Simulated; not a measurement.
# Ga4La2Au2, PBE: a self-consistent calculation at fixed positions

Program: an electronic-structure code (development build), plane waves with its own PAW datasets. The cell is a known structure type with other elements put in, then strained and with its atoms displaced. It was generated, and needn't be a real material.

## Input

Lengths are in Å, energies in eV and positions fractional. Keys for the starting density, mixing and convergence are left out.

```yaml
crystal:
  lattice:
    - [4.213332, 0.032339, -0.013628]
    - [0.032339, 4.222574, -0.092725]
    - [-0.029289, -0.19929, 8.818222]
  atoms:
    - { symbol: Ga, position: [0.223737, 0.207243, 0.819725] }
    - { symbol: Ga, position: [0.778735, 0.81384, 0.18176] }
    - { symbol: La, position: [0.731753, 0.868742, 0.786253] }
    - { symbol: La, position: [0.198034, 0.245662, 0.26505] }
    - { symbol: Ga, position: [0.756465, 0.260759, 0.487154] }
    - { symbol: Ga, position: [0.217627, 0.728031, 0.486626] }
    - { symbol: Au, position: [0.764527, 0.287116, 0.029966] }
    - { symbol: Au, position: [0.216671, 0.733209, 0.988622] }
kpoints:
  mp_grid: { grid: [4, 4, 2], shift: [0.0, 0.5, 0.0] }
magnetization:
  spin_polarized: false
scf:
  occupations: { method: cold, width: 0.0157 }
  lower_state_search: "off"
hamiltonian:
  pseudopotentials: { kind: paw }
  xc: pbe
basis:
  ecutwfc: 420
```

## Result

- Free energy: -53929.2482 eV per cell, -6741.1560 eV per atom (its zero depends on the PAW datasets)
- Energy extrapolated to zero smearing: -53929.2480 eV per cell
- Valence electrons: 112
- k-points at the start of the run: 16
- Spin: not polarised

Electrons near each atom are the smooth valence density's integral over a sphere (radii in Å: Ga 1.40, La 1.40, Au 1.40). The spheres may overlap, only waves up to 11 Å⁻¹ are summed, and the values aren't ionic charges.

| Atom | Electrons |
|---|---|
| Ga 1 | 12.47 |
| Ga 2 | 12.47 |
| La 3 | 8.62 |
| La 4 | 8.58 |
| Ga 5 | 12.00 |
| Ga 6 | 11.97 |
| Au 7 | 18.28 |
| Au 8 | 18.22 |

Long-wave Fourier components of the smooth valence density, as its integral over the cell times exp(-iG·r), in electrons:

| h k l | d, Å | Re | Im |
|---|---|---|---|
| 0 0 1 | 8.812 | 22.4 | -4.38 |
| 0 0 2 | 4.406 | 23.5 | 4.59 |
| 0 1 0 | 4.219 | 4.41 | -1.97 |
| 1 0 0 | 4.213 | 12.0 | 0.68 |
| 0 1 -1 | 3.873 | -2.92 | -1.36 |
| 1 0 -1 | 3.810 | -8.18 | 4.42 |
| 1 0 1 | 3.792 | 13.8 | -1.32 |
| 0 1 1 | 3.741 | 5.52 | 4.88 |
| 0 1 -2 | 3.117 | -19.0 | 1.42 |
| 1 0 -2 | 3.054 | -15.9 | -0.54 |
| 1 0 2 | 3.036 | 21.3 | 0.02 |
| 1 1 0 | 3.004 | 17.0 | 4.09 |
| 0 1 2 | 2.982 | -5.49 | 3.15 |
| 1 -1 0 | 2.959 | -16.8 | 1.48 |

This state isn't known to be the ground state.
